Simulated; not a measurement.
# Yb4Au6Sn4, r2SCAN: a self-consistent calculation at fixed positions

Program: an electronic-structure code (development build), plane waves with its own PAW datasets. The cell is strained, with displaced atoms. It was generated, and needn't be a real material.

## Input

Lengths are in Å, energies in eV and positions fractional. Keys for the starting density, mixing and convergence are left out.

```yaml
crystal:
  lattice:
    - [4.678428, 0.00029, -0.025415]
    - [-2.338963, 4.073394, 0.043102]
    - [-2.422451, 1.472761, 15.363516]
  atoms:
    - { symbol: Yb, position: [0.374974, 0.592448, 0.27521] }
    - { symbol: Yb, position: [0.551243, 0.403931, 0.725034] }
    - { symbol: Yb, position: [0.526998, 0.515136, 0.505314] }
    - { symbol: Yb, position: [0.986269, 0.964341, 0.015055] }
    - { symbol: Au, position: [0.088931, 0.96518, 0.188016] }
    - { symbol: Au, position: [0.905883, 0.968431, 0.818887] }
    - { symbol: Au, position: [0.216241, 0.864988, 0.605377] }
    - { symbol: Au, position: [0.79605, 0.193752, 0.39513] }
    - { symbol: Au, position: [0.37171, 0.644326, 0.059557] }
    - { symbol: Au, position: [0.605844, 0.328673, 0.949622] }
    - { symbol: Sn, position: [0.09986, 0.824732, 0.365143] }
    - { symbol: Sn, position: [0.883339, 0.188416, 0.601999] }
    - { symbol: Sn, position: [0.288993, 0.677159, 0.869821] }
    - { symbol: Sn, position: [0.693433, 0.257822, 0.12494] }
kpoints:
  mp_grid: { grid: [5, 5, 2], shift: [0.5, 0.0, 0.0] }
magnetization:
  spin_polarized: false
scf:
  occupations: { method: gaussian, width: 0.0921 }
  lower_state_search: standard
hamiltonian:
  pseudopotentials: { kind: paw }
  xc: r2scan
basis:
  ecutwfc: 500
```

## Result

- Free energy: -158366.7287 eV per cell, -11311.9092 eV per atom (its zero depends on the PAW datasets)
- Energy extrapolated to zero smearing: -158366.7104 eV per cell
- Valence electrons: 266
- k-points at the start of the run: 26
- Spin: not polarised

Electrons near each atom are the smooth valence density's integral over a sphere (radii in Å: Yb 1.40, Au 1.40, Sn 1.40). The spheres may overlap, only waves up to 11 Å⁻¹ are summed, and the values aren't ionic charges.

| Atom | Electrons |
|---|---|
| Yb 1 | 22.17 |
| Yb 2 | 22.05 |
| Yb 3 | 22.12 |
| Yb 4 | 22.39 |
| Au 5 | 18.13 |
| Au 6 | 18.00 |
| Au 7 | 18.03 |
| Au 8 | 18.00 |
| Au 9 | 18.09 |
| Au 10 | 18.05 |
| Sn 11 | 12.54 |
| Sn 12 | 12.49 |
| Sn 13 | 12.33 |
| Sn 14 | 12.43 |

Long-wave Fourier components of the smooth valence density, as its integral over the cell times exp(-iG·r), in electrons:

| h k l | d, Å | Re | Im |
|---|---|---|---|
| 0 0 1 | 15.339 | 12.0 | -4.48 |
| 0 0 2 | 7.669 | 14.8 | -5.75 |
| 0 0 3 | 5.113 | 13.5 | 0.12 |
| 0 1 0 | 4.052 | -1.30 | 6.22 |
| 1 -1 -1 | 4.047 | -9.50 | -11.4 |
| 1 0 0 | 4.041 | -11.4 | -3.45 |
| 0 1 1 | 4.021 | 31.3 | 3.69 |
| 1 0 -1 | 3.997 | 28.5 | 6.38 |
| 1 -1 0 | 3.983 | 29.9 | -6.00 |
| 1 -1 -2 | 3.846 | 13.5 | 2.04 |
| 0 0 4 | 3.835 | 7.29 | -18.9 |
| 1 0 1 | 3.824 | -6.41 | -11.0 |
| 0 1 -1 | 3.822 | 4.44 | 8.36 |
| 0 1 2 | 3.745 | -0.98 | -11.3 |

This state isn't known to be the ground state.
